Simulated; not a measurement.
# ZnF6, LDA: a self-consistent calculation at fixed positions

Program: an electronic-structure code (development build), plane waves with its own PAW datasets. The system is an isolated atom, molecule or cluster in a periodic box.

## Input

Lengths are in Å, energies in eV and positions fractional. Keys for the starting density, mixing and convergence are left out.

```yaml
crystal:
  lattice:
    - [10.954243, 0.0, 0.0]
    - [0.0, 10.749342, 0.0]
    - [0.0, 0.0, 10.475901]
  atoms:
    - { symbol: Zn, position: [0.49963406, 0.496544266, 0.499604419] }
    - { symbol: F, position: [0.55938069, 0.570882728, 0.618347674] }
    - { symbol: F, position: [0.364986588, 0.531665148, 0.556595455] }
    - { symbol: F, position: [0.436994169, 0.423101464, 0.381652326] }
    - { symbol: F, position: [0.635013412, 0.465132142, 0.442814539] }
    - { symbol: F, position: [0.499485689, 0.371943857, 0.582865874] }
    - { symbol: F, position: [0.499251747, 0.628056143, 0.418113145] }
kpoints:
  mp_grid: { grid: [1, 1, 1], shift: [0.0, 0.0, 0.0] }
magnetization:
  spin_polarized: false
scf:
  occupations: { method: fermi_dirac }
  lower_state_search: "off"
hamiltonian:
  pseudopotentials: { kind: paw }
  xc: lda
basis:
  ecutwfc: 420
```

## Result

- Free energy: -7992.0878 eV per cell, -1141.7268 eV per atom (its zero depends on the PAW datasets)
- Energy extrapolated to zero smearing: -7991.9568 eV per cell
- Valence electrons: 54
- k-points at the start of the run: 1
- Spin: not polarised

Electrons near each atom are the smooth valence density's integral over a sphere (radii in Å: Zn 1.40, F 0.96). The spheres may overlap, only waves up to 11 Å⁻¹ are summed, and the values aren't ionic charges.

| Atom | Electrons |
|---|---|
| Zn 1 | 17.57 |
| F 2 | 6.66 |
| F 3 | 6.64 |
| F 4 | 6.66 |
| F 5 | 6.65 |
| F 6 | 6.68 |
| F 7 | 6.63 |

Long-wave Fourier components of the smooth valence density, as its integral over the cell times exp(-iG·r), in electrons:

| h k l | d, Å | Re | Im |
|---|---|---|---|
| 1 0 0 | 10.954 | -47.0 | -0.23 |
| 0 1 0 | 10.749 | -46.6 | -0.61 |
| 0 0 1 | 10.476 | -46.2 | -0.02 |
| 1 1 0 | 7.672 | 40.0 | 0.67 |
| 1 -1 0 | 7.672 | 40.3 | -0.34 |
| 1 0 1 | 7.571 | 40.2 | 0.15 |
| 1 0 -1 | 7.571 | 40.0 | 0.21 |
| 0 1 1 | 7.502 | 39.9 | 0.45 |
| 0 1 -1 | 7.502 | 40.4 | 0.56 |
| 1 1 1 | 6.190 | -35.5 | -0.43 |
| 1 1 -1 | 6.190 | -34.0 | -0.70 |
| 1 -1 1 | 6.190 | -34.2 | 0.33 |
| 1 -1 -1 | 6.190 | -34.1 | 0.23 |
| 2 0 0 | 5.477 | 30.8 | 0.36 |

This state isn't known to be the ground state.
